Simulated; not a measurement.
# H2Si2Ga2Ca2, a composed functional: a self-consistent calculation at fixed positions

Program: an electronic-structure code (development build), plane waves with its own PAW datasets. The cell is strained, with displaced atoms. It was generated, and needn't be a real material.

## Input

Lengths are in Å, energies in eV and positions fractional. Keys for the starting density, mixing and convergence are left out.

```yaml
crystal:
  lattice:
    - [4.335733, -0.047066, -4.955178]
    - [-2.160136, 3.560856, 0.041652]
    - [4.196696, -0.015354, 4.835749]
  atoms:
    - { symbol: H, position: [0.376945, 0.320908, 0.285574] }
    - { symbol: H, position: [0.866351, 0.333797, 0.791087] }
    - { symbol: Si, position: [0.462009, 0.655728, 0.878808] }
    - { symbol: Si, position: [0.937121, 0.615326, 0.376702] }
    - { symbol: Ga, position: [0.06385, 0.376938, 0.631222] }
    - { symbol: Ga, position: [0.561613, 0.346084, 0.100452] }
    - { symbol: Ca, position: [0.999669, 0.986174, 0.008731] }
    - { symbol: Ca, position: [0.477926, 0.970016, 0.481073] }
kpoints:
  mp_grid: { grid: [2, 4, 2], shift: [0, 0, 0] }
magnetization:
  spin_polarized: false
scf:
  occupations: { method: fermi_dirac }
hamiltonian:
  pseudopotentials: { kind: paw }
  xc:
    exchange: pbe
    correlation: pbe
    exx: { coeff: 0.159, omega: 0.102 }
basis:
  ecutwfc: 420
```

## Result

The hybrid ran on the mesh above. Its free energy and density were then corrected to a 3×5×3 mesh, by adding the change that a PBE run showed between the two meshes.

- Free energy: -12507.8365 eV per cell, -1563.4796 eV per atom (its zero depends on the PAW datasets)
- Valence electrons: 56
- k-points at the start of the run: 12
- Spin: not polarised

Electrons near each atom are the smooth valence density's integral over a sphere (radii in Å: H 0.66, Si 1.40, Ga 1.40, Ca 1.40). The spheres may overlap, only waves up to 11 Å⁻¹ are summed, and the values aren't ionic charges.

| Atom | Electrons |
|---|---|
| H 1 | 0.67 |
| H 2 | 0.66 |
| Si 3 | 3.34 |
| Si 4 | 3.28 |
| Ga 5 | 12.16 |
| Ga 6 | 12.22 |
| Ca 7 | 8.36 |
| Ca 8 | 8.34 |

Long-wave Fourier components of the smooth valence density, as its integral over the cell times exp(-iG·r), in electrons:

| h k l | d, Å | Re | Im |
|---|---|---|---|
| 1 0 0 | 5.891 | -0.14 | -0.79 |
| 0 0 1 | 5.775 | 1.56 | 0.19 |
| 1 0 -1 | 4.894 | -8.70 | -5.26 |
| 1 -1 0 | 3.856 | -1.96 | -0.84 |
| 0 1 -1 | 3.803 | 0.43 | 0.49 |
| 1 -1 1 | 3.679 | 2.46 | -16.7 |
| 1 0 1 | 3.631 | 1.43 | 17.4 |
| 0 1 0 | 3.545 | -3.18 | -12.2 |
| 2 0 -1 | 2.999 | -0.07 | -2.22 |
| 2 -1 0 | 2.980 | 11.1 | 15.2 |
| 1 0 -2 | 2.953 | -2.73 | 2.80 |
| 2 0 0 | 2.945 | 25.0 | -8.67 |
| 0 1 -2 | 2.902 | 24.3 | -9.47 |
| 0 0 2 | 2.887 | 11.3 | -14.1 |

This state isn't known to be the ground state.
